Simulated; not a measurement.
# CoO3Ca2, r2SCAN0: a self-consistent calculation at fixed positions

Program: an electronic-structure code (development build), plane waves with its own PAW datasets. The cell is strained, with displaced atoms. It was generated, and needn't be a real material.

## Input

Lengths are in Å, energies in eV and positions fractional. Keys for the starting density, mixing and convergence are left out.

```yaml
crystal:
  lattice:
    - [2.413309, 2.29127, 0.05497]
    - [2.364595, -2.239608, -0.02929]
    - [1.460558, -0.182019, -10.637749]
  atoms:
    - { symbol: Co, position: [0.671902, 0.702082, 0.507882], spin: 3.0 }
    - { symbol: O, position: [0.133814, 0.190587, 0.501417], spin: 0.0 }
    - { symbol: O, position: [0.794422, 0.798588, 0.336821], spin: 0.0 }
    - { symbol: Ca, position: [0.400004, 0.339702, 0.298081], spin: 0.0 }
    - { symbol: Ca, position: [0.207117, 0.208682, 0.726395], spin: 0.0 }
    - { symbol: O, position: [0.68265, 0.721032, 0.67156], spin: 0.0 }
kpoints:
  mp_grid: { grid: [5, 6, 2], shift: [0, 0, 0] }
magnetization:
  spin_polarized: true
scf:
  occupations: { method: fermi_dirac }
hamiltonian:
  pseudopotentials: { kind: paw }
  xc: r2scan0
total_charge: -2
basis:
  ecutwfc: 500
```

## Result

- Free energy: -10467.3119 eV per cell, -1744.5520 eV per atom (its zero depends on the PAW datasets)
- Energy extrapolated to zero smearing: -10467.3089 eV per cell
- Valence electrons: 57
- k-points at the start of the run: 32
- Spin: collinear
- Total spin moment of the cell: about 2.9 μB

Electrons near each atom are the smooth valence density's integral over a sphere (radii in Å: Co 1.39, O 0.95, Ca 1.40). The spheres may overlap, only waves up to 11 Å⁻¹ are summed, and the values aren't ionic charges. The spin moments are the program's own, from other spheres that don't overlap.

| Atom | Electrons | Spin moment, μB |
|---|---|---|
| Co 1 | 17.21 | 2.36 |
| O 2 | 5.75 | 0.19 |
| O 3 | 5.88 | 0.04 |
| Ca 4 | 8.85 | 0.00 |
| Ca 5 | 8.67 | 0.00 |
| O 6 | 5.88 | 0.05 |

Long-wave Fourier components of the smooth valence density, as its integral over the cell times exp(-iG·r), in electrons:

| h k l | d, Å | Re | Im |
|---|---|---|---|
| 0 0 1 | 10.640 | -32.3 | 1.33 |
| 0 0 2 | 5.320 | 1.14 | 0.92 |
| 0 0 3 | 3.547 | -0.38 | -0.47 |
| 1 0 0 | 3.317 | -6.89 | 7.65 |
| 0 1 0 | 3.231 | -3.18 | 6.39 |
| 1 0 1 | 3.226 | 6.22 | -7.34 |
| 0 1 1 | 3.196 | 2.50 | -7.68 |
| 1 0 -1 | 3.110 | 2.45 | -13.1 |
| 0 1 -1 | 2.996 | 2.35 | -11.9 |
| 0 1 2 | 2.915 | 0.95 | 12.0 |
| 1 0 2 | 2.900 | 0.81 | 10.9 |
| 1 0 -2 | 2.736 | -0.94 | 10.2 |
| 0 0 4 | 2.660 | 17.5 | -3.94 |
| 0 1 -2 | 2.629 | -3.00 | 11.0 |

This state isn't known to be the ground state. A hybrid can settle in a wrong state on a partly filled d or f shell, so these values are doubtful.
